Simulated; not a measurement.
# Cs4Ge2Li2N2, a composed functional: a self-consistent calculation at fixed positions

Program: an electronic-structure code (development build), plane waves with its own PAW datasets. The cell is a slab in vacuum. It was generated, and needn't be a real material.

## Input

Lengths are in Å, energies in eV and positions fractional. Keys for the starting density, mixing and convergence are left out.

```yaml
crystal:
  lattice:
    - [7.323325, 0.0, 0.0]
    - [2.212416, 8.919524, 0.0]
    - [0.0, 0.0, 19.74101747]
  atoms:
    - { symbol: Cs, position: [0.789821, 0.943009, 0.45191107] }
    - { symbol: Cs, position: [0.220729, 0.998127, 0.56942442] }
    - { symbol: Cs, position: [0.779187, 0.394923, 0.44386777] }
    - { symbol: Cs, position: [0.15987, 0.580929, 0.55837938] }
    - { symbol: Ge, position: [0.349301, 0.299853, 0.44436816] }
    - { symbol: Ge, position: [0.64633, 0.675674, 0.56341971] }
    - { symbol: Li, position: [0.496731, 0.730887, 0.45476288] }
    - { symbol: Li, position: [0.562924, 0.226025, 0.55936597] }
    - { symbol: "N", position: [0.172621, 0.798961, 0.43057558] }
    - { symbol: "N", position: [0.814175, 0.160009, 0.56918749] }
kpoints:
  mp_grid: { grid: [3, 2, 1], shift: [0.5, 0.5, 0.0] }
magnetization:
  spin_polarized: false
scf:
  occupations: { method: gaussian, width: 0.1324 }
  lower_state_search: "off"
hamiltonian:
  pseudopotentials: { kind: paw }
  xc: { exchange: { rpbe: 0.23, pbe: 0.77 }, correlation: lyp }
efield:
  axis: 3
  dipole_correction: true
basis:
  ecutwfc: 420
```

## Result

- Free energy: -32436.6991 eV per cell, -3243.6699 eV per atom (its zero depends on the PAW datasets)
- Energy extrapolated to zero smearing: -32436.5924 eV per cell
- Valence electrons: 80
- k-points at the start of the run: 3
- Spin: not polarised

Electrons near each atom are the smooth valence density's integral over a sphere (radii in Å: Cs 1.40, Ge 1.40, Li 1.40, N 1.02). The spheres may overlap, only waves up to 11 Å⁻¹ are summed, and the values aren't ionic charges.

| Atom | Electrons |
|---|---|
| Cs 1 | 6.69 |
| Cs 2 | 6.67 |
| Cs 3 | 6.67 |
| Cs 4 | 6.67 |
| Ge 5 | 12.52 |
| Ge 6 | 12.61 |
| Li 7 | 2.65 |
| Li 8 | 3.13 |
| N 9 | 4.32 |
| N 10 | 4.41 |

Long-wave Fourier components of the smooth valence density, as its integral over the cell times exp(-iG·r), in electrons:

| h k l | d, Å | Re | Im |
|---|---|---|---|
| 0 0 1 | 19.741 | -72.9 | 2.07 |
| 0 0 2 | 9.870 | 54.0 | -3.12 |
| 0 1 0 | 8.919 | -3.73 | 1.61 |
| 0 1 1 | 8.128 | -1.90 | -0.75 |
| 0 1 -1 | 8.128 | 9.14 | -1.88 |
| 1 0 0 | 7.108 | -8.05 | 1.86 |
| 1 0 1 | 6.688 | 4.85 | -1.74 |
| 1 0 -1 | 6.688 | 10.5 | -1.98 |
| 0 1 2 | 6.618 | 6.64 | -0.23 |
| 0 1 -2 | 6.618 | -13.2 | 1.37 |
| 0 0 3 | 6.580 | -29.0 | 2.64 |
| 1 1 0 | 6.354 | 0.84 | 1.24 |
| 1 1 1 | 6.048 | 6.39 | -1.36 |
| 1 1 -1 | 6.048 | -7.27 | -1.64 |

This state isn't known to be the ground state.
